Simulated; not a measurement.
# F24K8Ir4, r2SCAN: a self-consistent calculation at fixed positions

Program: an electronic-structure code (development build), plane waves with its own PAW datasets. The cell is strained, with displaced atoms. It was generated, and needn't be a real material.

## Input

Lengths are in Å, energies in eV and positions fractional. Keys for the starting density, mixing and convergence are left out.

```yaml
crystal:
  lattice:
    - [8.482015, 4.851793, 4.422654]
    - [-2.755284, 4.71105, 4.439837]
    - [2.741479, -4.907403, 4.64291]
  atoms:
    - { symbol: F, position: [0.08205, 0.948679, 0.195344] }
    - { symbol: F, position: [0.082205, 0.453432, 0.696124] }
    - { symbol: F, position: [0.581122, 0.449869, 0.19262] }
    - { symbol: F, position: [0.581188, 0.948815, 0.69873] }
    - { symbol: F, position: [0.080995, 0.694788, 0.459059] }
    - { symbol: F, position: [0.079589, 0.195078, 0.957274] }
    - { symbol: F, position: [0.58465, 0.190957, 0.444756] }
    - { symbol: F, position: [0.579925, 0.6968, 0.952479] }
    - { symbol: F, position: [0.336737, 0.694241, 0.19441] }
    - { symbol: F, position: [0.337146, 0.197791, 0.696746] }
    - { symbol: F, position: [0.837671, 0.190993, 0.19009] }
    - { symbol: F, position: [0.837724, 0.695959, 0.698618] }
    - { symbol: F, position: [0.419142, 0.048951, 0.311064] }
    - { symbol: F, position: [0.417939, 0.550427, 0.806146] }
    - { symbol: F, position: [0.919465, 0.553557, 0.302103] }
    - { symbol: F, position: [0.92175, 0.042921, 0.802629] }
    - { symbol: F, position: [0.16611, 0.308208, 0.301274] }
    - { symbol: F, position: [0.167662, 0.80325, 0.801769] }
    - { symbol: F, position: [0.662839, 0.802595, 0.301704] }
    - { symbol: F, position: [0.663954, 0.308762, 0.808444] }
    - { symbol: F, position: [0.417594, 0.30746, 0.056818] }
    - { symbol: F, position: [0.417112, 0.797523, 0.548032] }
    - { symbol: F, position: [0.917439, 0.811626, 0.052165] }
    - { symbol: F, position: [0.918546, 0.306503, 0.547198] }
    - { symbol: K, position: [0.166883, 0.51456, 0.019068] }
    - { symbol: K, position: [0.167486, 0.019707, 0.517592] }
    - { symbol: K, position: [0.663889, 0.025484, 0.017751] }
    - { symbol: K, position: [0.669107, 0.521138, 0.521759] }
    - { symbol: K, position: [0.332738, 0.473756, 0.481692] }
    - { symbol: K, position: [0.331855, 0.978058, 0.9819] }
    - { symbol: K, position: [0.829256, 0.983065, 0.479085] }
    - { symbol: K, position: [0.836243, 0.474397, 0.971795] }
    - { symbol: Ir, position: [0.997926, 0.999861, 0.001484] }
    - { symbol: Ir, position: [0.005227, 0.497096, 0.498268] }
    - { symbol: Ir, position: [0.499877, 0.50296, 0.995212] }
    - { symbol: Ir, position: [0.504428, 0.998965, 0.495553] }
kpoints:
  mp_grid: { grid: [2, 3, 3], shift: [0.5, 0.0, 0.0] }
magnetization:
  spin_polarized: false
scf:
  occupations: { method: fermi_dirac }
  lower_state_search: "off"
hamiltonian:
  pseudopotentials: { kind: paw }
  xc: r2scan
basis:
  ecutwfc: 500
```

## Result

- Free energy: -79584.0843 eV per cell, -2210.6690 eV per atom (its zero depends on the PAW datasets)
- Energy extrapolated to zero smearing: -79583.6184 eV per cell
- Valence electrons: 308
- k-points at the start of the run: 9
- Spin: not polarised

Electrons near each atom are the smooth valence density's integral over a sphere (radii in Å: F 0.96, K 1.40, Ir 1.40). The spheres may overlap, only waves up to 11 Å⁻¹ are summed, and the values aren't ionic charges.

| Atom | Electrons |
|---|---|
| F 1 | 6.78 |
| F 2 | 6.79 |
| F 3 | 6.77 |
| F 4 | 6.77 |
| F 5 | 6.83 |
| F 6 | 6.82 |
| F 7 | 6.83 |
| F 8 | 6.83 |
| F 9 | 6.77 |
| F 10 | 6.75 |
| F 11 | 6.79 |
| F 12 | 6.75 |
| F 13 | 6.81 |
| F 14 | 6.80 |
| F 15 | 6.76 |
| F 16 | 6.79 |
| F 17 | 6.78 |
| F 18 | 6.74 |
| F 19 | 6.78 |
| F 20 | 6.78 |
| F 21 | 6.80 |
| F 22 | 6.76 |
| F 23 | 6.84 |
| F 24 | 6.81 |
| K 25 | 7.84 |
| K 26 | 7.84 |
| K 27 | 7.85 |
| K 28 | 7.84 |
| K 29 | 7.85 |
| K 30 | 7.84 |
| K 31 | 7.84 |
| K 32 | 7.84 |
| Ir 33 | 17.23 |
| Ir 34 | 17.10 |
| Ir 35 | 17.16 |
| Ir 36 | 17.03 |

Long-wave Fourier components of the smooth valence density, as the integral over the cell of the density times exp(-iG·r), in electrons:

| h k l | d, Å | Re | Im |
|---|---|---|---|
| 1 0 0 | 9.824 | -0.09 | -0.30 |
| 0 0 1 | 6.769 | 0.65 | -0.35 |
| 1 0 1 | 6.665 | -0.23 | 0.77 |
| 0 1 0 | 6.536 | -0.26 | 0.12 |
| 1 1 0 | 6.482 | 0.29 | 1.16 |
| 0 1 -1 | 5.536 | 1.23 | 1.34 |
| 2 0 0 | 4.912 | 54.8 | -0.97 |
| 1 0 -1 | 4.888 | 0.13 | 0.29 |
| 1 1 -1 | 4.840 | 55.6 | -1.98 |
| 1 -1 1 | 4.807 | 55.8 | -0.10 |
| 1 -1 0 | 4.781 | -0.04 | 2.36 |
| 2 0 1 | 4.772 | 0.57 | 0.95 |
| 2 1 0 | 4.719 | -0.08 | 0.88 |
| 1 1 1 | 4.538 | 59.9 | -0.15 |

This state isn't known to be the ground state.
